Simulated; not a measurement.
# P2ZrH2O6, r2SCAN: a self-consistent calculation at fixed positions

Program: an electronic-structure code (development build), plane waves with its own PAW datasets. The cell is strained, with displaced atoms. It was generated, and needn't be a real material.

## Input

Lengths are in Å, energies in eV and positions fractional. Keys for the starting density, mixing and convergence are left out.

```yaml
crystal:
  lattice:
    - [5.677882, -0.008252, -0.00704]
    - [-2.846087, 4.8155, 0.019726]
    - [-0.00725, 0.019269, 5.669001]
  atoms:
    - { symbol: P, position: [0.366671, 0.669414, 0.317589] }
    - { symbol: P, position: [0.658917, 0.313262, 0.727873] }
    - { symbol: Zr, position: [0.984308, 0.985975, 0.991788] }
    - { symbol: H, position: [0.356895, 0.705339, 0.547753] }
    - { symbol: H, position: [0.64795, 0.313405, 0.43915] }
    - { symbol: O, position: [0.159753, 0.805082, 0.235525] }
    - { symbol: O, position: [0.193064, 0.366621, 0.248153] }
    - { symbol: O, position: [0.61502, 0.817908, 0.222659] }
    - { symbol: O, position: [0.79766, 0.165411, 0.800391] }
    - { symbol: O, position: [0.830293, 0.634295, 0.770419] }
    - { symbol: O, position: [0.378338, 0.176745, 0.775702] }
kpoints:
  mp_grid: { grid: [4, 4, 3], shift: [0.5, 0.0, 0.0] }
magnetization:
  spin_polarized: false
scf:
  occupations: { method: fermi_dirac }
  lower_state_search: "off"
hamiltonian:
  pseudopotentials: { kind: paw }
  xc: r2scan
basis:
  ecutwfc: 500
```

## Result

- Free energy: -9162.3157 eV per cell, -832.9378 eV per atom (its zero depends on the PAW datasets)
- Energy extrapolated to zero smearing: -9162.3157 eV per cell
- Valence electrons: 60
- k-points at the start of the run: 24
- Spin: not polarised

Electrons near each atom are the smooth valence density's integral over a sphere (radii in Å: P 1.39, Zr 1.40, H 0.66, O 0.95). The spheres may overlap, only waves up to 11 Å⁻¹ are summed, and the values aren't ionic charges.

| Atom | Electrons |
|---|---|
| P 1 | 9.19 |
| P 2 | 9.52 |
| Zr 3 | 9.70 |
| H 4 | 0.84 |
| H 5 | 0.64 |
| O 6 | 5.71 |
| O 7 | 5.91 |
| O 8 | 6.17 |
| O 9 | 6.03 |
| O 10 | 5.89 |
| O 11 | 6.07 |

Long-wave Fourier components of the smooth valence density, as the integral over the cell of the density times exp(-iG·r), in electrons:

| h k l | d, Å | Re | Im |
|---|---|---|---|
| 0 0 1 | 5.669 | 10.3 | 0.22 |
| 1 -1 0 | 4.896 | 5.27 | -0.30 |
| 1 0 0 | 4.884 | 4.78 | 1.14 |
| 0 1 0 | 4.811 | 7.15 | 1.17 |
| 1 -1 -1 | 3.716 | -6.84 | 0.77 |
| 1 0 1 | 3.702 | -5.79 | 2.66 |
| 1 0 -1 | 3.698 | 22.6 | 2.69 |
| 1 -1 1 | 3.695 | 22.0 | -1.17 |
| 0 1 1 | 3.680 | 22.7 | 1.17 |
| 0 1 -1 | 3.656 | -4.41 | -1.74 |
| 2 -1 0 | 2.839 | 1.88 | -2.94 |
| 0 0 2 | 2.834 | -20.1 | 3.97 |
| 1 -2 0 | 2.796 | 1.10 | 0.03 |
| 1 1 0 | 2.789 | 0.99 | 3.11 |

This state isn't known to be the ground state.
